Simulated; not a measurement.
# V, PBE: a self-consistent calculation at fixed positions

Program: an electronic-structure code (development build), plane waves with its own PAW datasets. The system is an isolated atom, molecule or cluster in a periodic box.

## Input

Lengths are in Å, energies in eV and positions fractional. Keys for the starting density, mixing and convergence are left out.

```yaml
crystal:
  lattice:
    - [6.555224, 0.0, 0.0]
    - [0.0, 7.959579, 0.0]
    - [0.0, 0.0, 7.547385]
  atoms:
    - { symbol: V, position: [0.175812, 0.903502, 0.541229] }
kpoints:
  mp_grid: { grid: [1, 1, 1], shift: [0.0, 0.0, 0.0] }
magnetization:
  spin_polarized: false
scf:
  occupations: { method: fermi_dirac }
  lower_state_search: "off"
hamiltonian:
  pseudopotentials: { kind: paw }
  xc: pbe
basis:
  ecutwfc: 420
```

## Result

- Free energy: -2904.9996 eV per cell, -2904.9996 eV per atom (its zero depends on the PAW datasets)
- Energy extrapolated to zero smearing: -2904.6423 eV per cell
- Valence electrons: 13
- k-points at the start of the run: 1
- Spin: not polarised

Electrons near each atom are the smooth valence density's integral over a sphere (radii in Å: V 1.40). The spheres may overlap, only waves up to 11 Å⁻¹ are summed, and the values aren't ionic charges.

| Atom | Electrons |
|---|---|
| V 1 | 11.40 |

Long-wave Fourier components of the smooth valence density, as its integral over the cell times exp(-iG·r), in electrons:

| h k l | d, Å | Re | Im |
|---|---|---|---|
| 0 1 0 | 7.960 | 9.76 | 6.77 |
| 0 0 1 | 7.547 | -11.4 | 3.01 |
| 1 0 0 | 6.555 | 5.11 | -10.2 |
| 0 1 1 | 5.477 | -10.3 | -3.71 |
| 0 1 -1 | 5.477 | -7.08 | -8.31 |
| 1 1 0 | 5.060 | 9.31 | -5.07 |
| 1 -1 0 | 5.060 | -1.48 | -10.5 |
| 1 0 1 | 4.949 | -2.16 | 10.3 |
| 1 0 -1 | 4.949 | -6.98 | 7.88 |
| 1 1 1 | 4.203 | -7.19 | 6.80 |
| 1 1 -1 | 4.203 | -9.61 | 2.35 |
| 1 -1 1 | 4.203 | 3.85 | 9.12 |
| 1 -1 -1 | 4.203 | -1.17 | 9.83 |
| 0 2 0 | 3.980 | 3.41 | 9.11 |

This state isn't known to be the ground state.
